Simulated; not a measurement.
# Cu2Ce2Sn2, a composed functional: a self-consistent calculation at fixed positions

Program: an electronic-structure code (development build), plane waves with its own PAW datasets. The cell is strained, with displaced atoms. It was generated, and needn't be a real material.

## Input

Lengths are in Å, energies in eV and positions fractional. Keys for the starting density, mixing and convergence are left out.

```yaml
crystal:
  lattice:
    - [2.362162, 4.024128, 0.004936]
    - [-2.307784, 3.992733, -0.019239]
    - [0.041487, -0.014171, 8.092113]
  atoms:
    - { symbol: Cu, position: [0.357825, 0.305448, 0.218257] }
    - { symbol: Cu, position: [0.69785, 0.615349, 0.760169] }
    - { symbol: Ce, position: [0.977627, 0.01308, 0.005747] }
    - { symbol: Ce, position: [0.03279, 0.966531, 0.520049] }
    - { symbol: Sn, position: [0.302906, 0.374551, 0.762586] }
    - { symbol: Sn, position: [0.671011, 0.678611, 0.236652] }
kpoints:
  mp_grid: { grid: [5, 5, 3], shift: [0.5, 0.0, 0.0] }
magnetization:
  spin_polarized: false
scf:
  occupations: { method: cold, width: 0.291 }
  lower_state_search: "off"
hamiltonian:
  pseudopotentials: { kind: paw }
  xc:
    exchange: { pbe: { weight: 1.0, kappa: 1.011, mu: 0.1793 } }
    correlation: { pbe: { weight: 1.0, beta: 0.0397 } }
basis:
  ecutwfc: 420
```

## Result

- Free energy: -38349.7947 eV per cell, -6391.6325 eV per atom (its zero depends on the PAW datasets)
- Energy extrapolated to zero smearing: -38349.6762 eV per cell
- Valence electrons: 90
- k-points at the start of the run: 38
- Spin: not polarised

Electrons near each atom are the smooth valence density's integral over a sphere (radii in Å: Cu 1.40, Ce 1.40, Sn 1.40). The spheres may overlap, only waves up to 11 Å⁻¹ are summed, and the values aren't ionic charges.

| Atom | Electrons |
|---|---|
| Cu 1 | 18.45 |
| Cu 2 | 18.50 |
| Ce 3 | 9.30 |
| Ce 4 | 9.23 |
| Sn 5 | 12.47 |
| Sn 6 | 12.40 |

Long-wave Fourier components of the smooth valence density, as its integral over the cell times exp(-iG·r), in electrons:

| h k l | d, Å | Re | Im |
|---|---|---|---|
| 0 0 1 | 8.092 | 6.98 | 1.24 |
| 1 0 0 | 4.059 | -10.3 | 1.62 |
| 0 0 2 | 4.046 | -37.8 | -6.59 |
| 0 1 0 | 4.011 | -16.0 | -1.70 |
| 1 1 0 | 4.008 | -11.7 | 0.24 |
| 1 0 1 | 3.638 | -12.1 | 7.17 |
| 1 0 -1 | 3.618 | 6.60 | -6.01 |
| 0 1 -1 | 3.609 | 7.32 | 4.71 |
| 1 1 -1 | 3.597 | -14.2 | -1.74 |
| 1 1 1 | 3.587 | 8.76 | 5.91 |
| 0 1 1 | 3.579 | -12.3 | -12.3 |
| 1 0 2 | 2.876 | 23.2 | -1.13 |
| 0 1 -2 | 2.864 | 36.1 | 3.10 |
| 1 0 -2 | 2.855 | 30.8 | -4.62 |

This state isn't known to be the ground state.
